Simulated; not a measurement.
# Pb2O7N2F2Bi, r2SCAN: a self-consistent calculation at fixed positions

Program: an electronic-structure code (development build), plane waves with its own PAW datasets. The cell is a crystal's, with a point defect. It was generated, and needn't be a real material.

## Input

Lengths are in Å, energies in eV and positions fractional. Keys for the starting density, mixing and convergence are left out.

```yaml
crystal:
  lattice:
    - [-5.50816, 0.081308, 0.129847]
    - [-0.123257, 0.00174, 5.275032]
    - [-0.180017, 7.939142, 2.640186]
  atoms:
    - { symbol: Pb, position: [0.988659, 0.108207, 0.766053] }
    - { symbol: Pb, position: [0.996411, 0.861129, 0.251599] }
    - { symbol: O, position: [0.488642, 0.285455, 0.753094] }
    - { symbol: O, position: [0.493021, 0.028184, 0.249149] }
    - { symbol: O, position: [0.290173, 0.670644, 0.630068] }
    - { symbol: O, position: [0.686035, 0.287751, 0.379923] }
    - { symbol: O, position: [0.709326, 0.682509, 0.621145] }
    - { symbol: O, position: [0.294412, 0.31144, 0.381406] }
    - { symbol: "N", position: [0.483098, 0.555749, 0.67635] }
    - { symbol: "N", position: [0.507287, 0.234136, 0.320867] }
    - { symbol: F, position: [0.752335, 0.773133, 0.010938] }
    - { symbol: F, position: [0.254447, 0.794712, 0.982058] }
    - { symbol: O, position: [0.993607, 0.291166, 0.005968] }
    - { symbol: Bi, position: [0.702009, 0.408382, 0.127804] }
kpoints:
  mp_grid: { grid: [3, 4, 3], shift: [0.0, 0.5, 0.0] }
magnetization:
  spin_polarized: false
scf:
  occupations: { method: gaussian, width: 0.1616 }
  lower_state_search: "off"
hamiltonian:
  pseudopotentials: { kind: paw }
  xc: r2scan
basis:
  ecutwfc: 500
```

## Result

- Free energy: -42602.4290 eV per cell, -3043.0306 eV per atom (its zero depends on the PAW datasets)
- Energy extrapolated to zero smearing: -42602.3996 eV per cell
- Valence electrons: 109
- k-points at the start of the run: 18
- Spin: not polarised

Electrons near each atom are the smooth valence density's integral over a sphere (radii in Å: Pb 1.40, O 0.95, N 1.02, F 0.96, Bi 1.40). The spheres may overlap, only waves up to 11 Å⁻¹ are summed, and the values aren't ionic charges.

| Atom | Electrons |
|---|---|
| Pb 1 | 11.64 |
| Pb 2 | 11.70 |
| O 3 | 5.73 |
| O 4 | 5.77 |
| O 5 | 6.01 |
| O 6 | 6.23 |
| O 7 | 5.64 |
| O 8 | 5.77 |
| N 9 | 6.04 |
| N 10 | 6.57 |
| F 11 | 6.83 |
| F 12 | 6.65 |
| O 13 | 5.60 |
| Bi 14 | 13.63 |

Long-wave Fourier components of the smooth valence density, as its integral over the cell times exp(-iG·r), in electrons:

| h k l | d, Å | Re | Im |
|---|---|---|---|
| 0 0 1 | 7.936 | 9.36 | -9.18 |
| 1 0 0 | 5.502 | -1.81 | 11.2 |
| 0 1 0 | 5.003 | -0.43 | -6.91 |
| 0 1 1 | 5.002 | -1.79 | 0.92 |
| 1 0 1 | 4.586 | 20.5 | 10.1 |
| 1 0 -1 | 4.460 | 2.99 | 4.58 |
| 0 0 2 | 3.968 | -15.3 | -7.65 |
| 1 1 1 | 3.804 | 13.5 | -6.64 |
| 1 1 0 | 3.768 | 19.8 | 0.17 |
| 0 1 -1 | 3.735 | 7.67 | 7.23 |
| 0 1 2 | 3.733 | 3.63 | 25.9 |
| 1 -1 0 | 3.638 | 9.54 | -13.0 |
| 1 -1 -1 | 3.606 | 17.1 | -11.4 |
| 1 0 2 | 3.264 | 11.8 | 3.15 |

This state isn't known to be the ground state.
